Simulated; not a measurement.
# Ba2Si12, PBE: a self-consistent calculation at fixed positions

Program: an electronic-structure code (development build), plane waves with its own PAW datasets. The cell is strained, with displaced atoms. It was generated, and needn't be a real material.

## Input

Lengths are in Å, energies in eV and positions fractional. Keys for the starting density, mixing and convergence are left out.

```yaml
crystal:
  lattice:
    - [4.363712, 0.011349, 0.006839]
    - [2.16872, -5.075014, 0.014889]
    - [-0.018266, 0.026469, -11.684891]
  atoms:
    - { symbol: Ba, position: [0.284083, 0.43679, 0.757289] }
    - { symbol: Ba, position: [0.742937, 0.524992, 0.253646] }
    - { symbol: Si, position: [0.261901, 0.506663, 0.457454] }
    - { symbol: Si, position: [0.766275, 0.49162, 0.966151] }
    - { symbol: Si, position: [0.751468, 0.494239, 0.535917] }
    - { symbol: Si, position: [0.235154, 0.51182, 0.025209] }
    - { symbol: Si, position: [0.567136, 0.883672, 0.650774] }
    - { symbol: Si, position: [0.452779, 0.114817, 0.145371] }
    - { symbol: Si, position: [0.46182, 0.137432, 0.344727] }
    - { symbol: Si, position: [0.576958, 0.868975, 0.856561] }
    - { symbol: Si, position: [0.996717, 0.969827, 0.404545] }
    - { symbol: Si, position: [0.976443, 0.036059, 0.904009] }
    - { symbol: Si, position: [0.982302, 0.035602, 0.606247] }
    - { symbol: Si, position: [0.036992, 0.9555, 0.104865] }
kpoints:
  mp_grid: { grid: [5, 4, 2], shift: [0.5, 0.5, 0.5] }
magnetization:
  spin_polarized: false
scf:
  occupations: { method: fermi_dirac }
  lower_state_search: "off"
hamiltonian:
  pseudopotentials: { kind: paw }
  xc: pbe
basis:
  ecutwfc: 420
```

## Result

- Free energy: -19529.0297 eV per cell, -1394.9307 eV per atom (its zero depends on the PAW datasets)
- Energy extrapolated to zero smearing: -19528.9640 eV per cell
- Valence electrons: 68
- k-points at the start of the run: 20
- Spin: not polarised

Electrons near each atom are the smooth valence density's integral over a sphere (radii in Å: Ba 1.40, Si 1.40). The spheres may overlap, only waves up to 11 Å⁻¹ are summed, and the values aren't ionic charges.

| Atom | Electrons |
|---|---|
| Ba 1 | 7.50 |
| Ba 2 | 7.50 |
| Si 3 | 3.65 |
| Si 4 | 3.75 |
| Si 5 | 3.56 |
| Si 6 | 3.65 |
| Si 7 | 3.61 |
| Si 8 | 3.61 |
| Si 9 | 3.71 |
| Si 10 | 3.64 |
| Si 11 | 3.51 |
| Si 12 | 3.53 |
| Si 13 | 3.53 |
| Si 14 | 3.55 |

Long-wave Fourier components of the smooth valence density, as its integral over the cell times exp(-iG·r), in electrons:

| h k l | d, Å | Re | Im |
|---|---|---|---|
| 0 0 1 | 11.685 | 0.65 | -0.01 |
| 0 0 2 | 5.842 | -3.92 | 1.25 |
| 0 1 0 | 5.081 | -5.52 | -1.48 |
| 0 1 -1 | 4.667 | 0.68 | -0.17 |
| 0 1 1 | 4.652 | -0.74 | 0.68 |
| 1 0 0 | 4.017 | -0.71 | 0.94 |
| 1 1 0 | 4.002 | -0.77 | 0.80 |
| 0 0 3 | 3.895 | 0.29 | 0.31 |
| 0 1 -2 | 3.842 | 3.09 | 2.75 |
| 0 1 2 | 3.825 | 3.67 | -0.06 |
| 1 0 -1 | 3.800 | -5.29 | -0.16 |
| 1 0 1 | 3.798 | 5.91 | -1.17 |
| 1 1 -1 | 3.792 | 4.65 | 0.58 |
| 1 1 1 | 3.781 | -5.88 | -0.64 |

This state isn't known to be the ground state.
